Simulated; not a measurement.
# Zr2Mo4, r2SCAN: a self-consistent calculation at fixed positions

Program: an electronic-structure code (development build), plane waves with its own PAW datasets. The cell is strained, with displaced atoms. It was generated, and needn't be a real material.

## Input

Lengths are in Å, energies in eV and positions fractional. Keys for the starting density, mixing and convergence are left out.

```yaml
crystal:
  lattice:
    - [-0.014701, 3.840781, 3.83649]
    - [3.831927, -0.024399, 3.846188]
    - [3.840779, 3.859329, -0.03325]
  atoms:
    - { symbol: Zr, position: [0.008407, 0.989147, 0.010788] }
    - { symbol: Zr, position: [0.243162, 0.248163, 0.250117] }
    - { symbol: Mo, position: [0.628577, 0.62969, 0.628258] }
    - { symbol: Mo, position: [0.122274, 0.635429, 0.624036] }
    - { symbol: Mo, position: [0.638913, 0.626213, 0.113879] }
    - { symbol: Mo, position: [0.637163, 0.132129, 0.616057] }
kpoints:
  mp_grid: { grid: [4, 4, 4], shift: [0.0, 0.0, 0.5] }
magnetization:
  spin_polarized: false
scf:
  occupations: { method: fermi_dirac }
  lower_state_search: "off"
hamiltonian:
  pseudopotentials: { kind: paw }
  xc: r2scan
basis:
  ecutwfc: 500
```

## Result

- Free energy: -28261.0508 eV per cell, -4710.1751 eV per atom (its zero depends on the PAW datasets)
- Energy extrapolated to zero smearing: -28260.9985 eV per cell
- Valence electrons: 80
- k-points at the start of the run: 32
- Spin: not polarised

Electrons near each atom are the smooth valence density's integral over a sphere (radii in Å: Zr 1.40, Mo 1.40). The spheres may overlap, only waves up to 11 Å⁻¹ are summed, and the values aren't ionic charges.

| Atom | Electrons |
|---|---|
| Zr 1 | 9.89 |
| Zr 2 | 9.88 |
| Mo 3 | 12.75 |
| Mo 4 | 12.76 |
| Mo 5 | 12.74 |
| Mo 6 | 12.74 |

Long-wave Fourier components of the smooth valence density, as the integral over the cell of the density times exp(-iG·r), in electrons:

| h k l | d, Å | Re | Im |
|---|---|---|---|
| 0 0 1 | 4.474 | -6.26 | 6.08 |
| 0 1 0 | 4.460 | -5.91 | 7.44 |
| 1 0 0 | 4.446 | -4.51 | 7.46 |
| 1 1 1 | 4.423 | -7.32 | -6.42 |
| 1 0 1 | 3.862 | -0.72 | -1.23 |
| 1 1 0 | 3.858 | 0.23 | -0.32 |
| 0 1 1 | 3.844 | -1.77 | -0.07 |
| 0 1 -1 | 2.745 | 10.4 | 1.47 |
| 1 0 -1 | 2.731 | 10.4 | 0.38 |
| 1 -1 0 | 2.727 | 10.3 | -1.33 |
| 1 1 2 | 2.722 | 10.3 | -0.33 |
| 1 2 1 | 2.715 | 10.3 | 0.91 |
| 2 1 1 | 2.714 | 10.1 | -0.96 |
| 1 1 -1 | 2.337 | 10.7 | -13.0 |

This state isn't known to be the ground state.
